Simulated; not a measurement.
# MoCl2, PBE: a self-consistent calculation at fixed positions

Program: an electronic-structure code (development build), plane waves with its own PAW datasets. The system is an isolated atom, molecule or cluster in a periodic box.

## Input

Lengths are in Å, energies in eV and positions fractional. Keys for the starting density, mixing and convergence are left out.

```yaml
crystal:
  lattice:
    - [15.363263, 0.0, 0.0]
    - [0.0, 15.363263, 0.0]
    - [0.0, 0.0, 15.363263]
  atoms:
    - { symbol: Mo, position: [0.5, 0.5, 0.5], spin: 2 }
    - { symbol: Cl, position: [0.632605883, 0.5, 0.591992748] }
    - { symbol: Cl, position: [0.367394117, 0.5, 0.591992748] }
kpoints:
  mp_grid: { grid: [1, 1, 1], shift: [0.0, 0.0, 0.0] }
magnetization:
  spin_polarized: true
scf:
  occupations: { method: fermi_dirac }
hamiltonian:
  pseudopotentials: { kind: paw }
  xc: pbe
total_charge: 1
basis:
  ecutwfc: 420
```

## Result

- Free energy: -7105.8840 eV per cell, -2368.6280 eV per atom (its zero depends on the PAW datasets)
- Energy extrapolated to zero smearing: -7105.8102 eV per cell
- Valence electrons: 27
- k-points at the start of the run: 1
- Spin: collinear
- Total spin moment of the cell: about 3.0 μB

Electrons near each atom are the smooth valence density's integral over a sphere (radii in Å: Mo 1.40, Cl 1.28). The spheres may overlap, only waves up to 11 Å⁻¹ are summed, and the values aren't ionic charges. The spin moments are the program's own, from other spheres that don't overlap.

| Atom | Electrons | Spin moment, μB |
|---|---|---|
| Mo 1 | 11.98 | 2.33 |
| Cl 2 | 6.00 | -0.12 |
| Cl 3 | 6.00 | -0.12 |

Long-wave Fourier components of the smooth valence density, as its integral over the cell times exp(-iG·r), in electrons:

| h k l | d, Å | Re | Im |
|---|---|---|---|
| 0 0 1 | 15.363 | -24.2 | 7.51 |
| 0 1 0 | 15.363 | -26.3 | 0.00 |
| 1 0 0 | 15.363 | -21.9 | 0.00 |
| 0 1 1 | 10.864 | 23.6 | -7.30 |
| 0 1 -1 | 10.864 | 23.6 | 7.30 |
| 1 0 1 | 10.864 | 20.0 | -5.00 |
| 1 0 -1 | 10.864 | 20.0 | 5.00 |
| 1 1 0 | 10.864 | 21.4 | 0.00 |
| 1 -1 0 | 10.864 | 21.4 | 0.00 |
| 1 1 1 | 8.870 | -19.5 | 4.86 |
| 1 1 -1 | 8.870 | -19.5 | -4.86 |
| 1 -1 1 | 8.870 | -19.5 | 4.86 |
| 1 -1 -1 | 8.870 | -19.5 | -4.86 |
| 0 0 2 | 7.682 | 17.1 | -11.6 |

This state isn't known to be the ground state.
